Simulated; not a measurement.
# Ti2Ge2Dy2, PBE: a self-consistent calculation at fixed positions

Program: an electronic-structure code (development build), plane waves with its own PAW datasets. The cell is strained, with displaced atoms. It was generated, and needn't be a real material.

## Input

Lengths are in Å, energies in eV and positions fractional. Keys for the starting density, mixing and convergence are left out.

```yaml
crystal:
  lattice:
    - [4.093695, -0.056941, 0.070668]
    - [-0.056941, 3.992906, -0.012939]
    - [0.133242, -0.024397, 7.519615]
  atoms:
    - { symbol: Ti, position: [0.648651, 0.27477, 0.975042] }
    - { symbol: Ti, position: [0.214061, 0.735973, 0.01156] }
    - { symbol: Ge, position: [0.232964, 0.245703, 0.257248] }
    - { symbol: Ge, position: [0.728484, 0.781897, 0.730913] }
    - { symbol: Dy, position: [0.137451, 0.266458, 0.620859] }
    - { symbol: Dy, position: [0.798739, 0.730987, 0.309014] }
kpoints:
  mp_grid: { grid: [5, 5, 3], shift: [0.0, 0.5, 0.5] }
magnetization:
  spin_polarized: false
scf:
  occupations: { method: fermi_dirac }
  lower_state_search: "off"
hamiltonian:
  pseudopotentials: { kind: paw }
  xc: pbe
basis:
  ecutwfc: 420
```

## Result

- Free energy: -34795.0149 eV per cell, -5799.1691 eV per atom (its zero depends on the PAW datasets)
- Energy extrapolated to zero smearing: -34794.2503 eV per cell
- Valence electrons: 92
- k-points at the start of the run: 38
- Spin: not polarised

Electrons near each atom are the smooth valence density's integral over a sphere (radii in Å: Ti 1.40, Ge 1.40, Dy 1.40). The spheres may overlap, only waves up to 11 Å⁻¹ are summed, and the values aren't ionic charges.

| Atom | Electrons |
|---|---|
| Ti 1 | 10.91 |
| Ti 2 | 10.94 |
| Ge 3 | 13.29 |
| Ge 4 | 13.13 |
| Dy 5 | 18.02 |
| Dy 6 | 18.11 |

Long-wave Fourier components of the smooth valence density, as its integral over the cell times exp(-iG·r), in electrons:

| h k l | d, Å | Re | Im |
|---|---|---|---|
| 0 0 1 | 7.516 | -0.31 | -3.63 |
| 1 0 0 | 4.091 | 10.9 | 1.36 |
| 0 1 0 | 3.992 | -2.97 | -0.17 |
| 0 0 2 | 3.758 | -15.0 | -4.92 |
| 1 0 1 | 3.647 | -14.0 | -0.46 |
| 1 0 -1 | 3.542 | -8.38 | 1.76 |
| 0 1 -1 | 3.534 | -4.29 | 2.27 |
| 0 1 1 | 3.517 | 3.03 | 6.73 |
| 1 -1 0 | 2.898 | 26.3 | 1.78 |
| 1 1 0 | 2.818 | -27.8 | 0.07 |
| 1 0 2 | 2.817 | -21.0 | -16.6 |
| 0 1 -2 | 2.744 | 11.0 | -8.17 |
| 1 -1 1 | 2.730 | -34.5 | -15.7 |
| 0 1 2 | 2.728 | -16.2 | -8.88 |

This state isn't known to be the ground state.
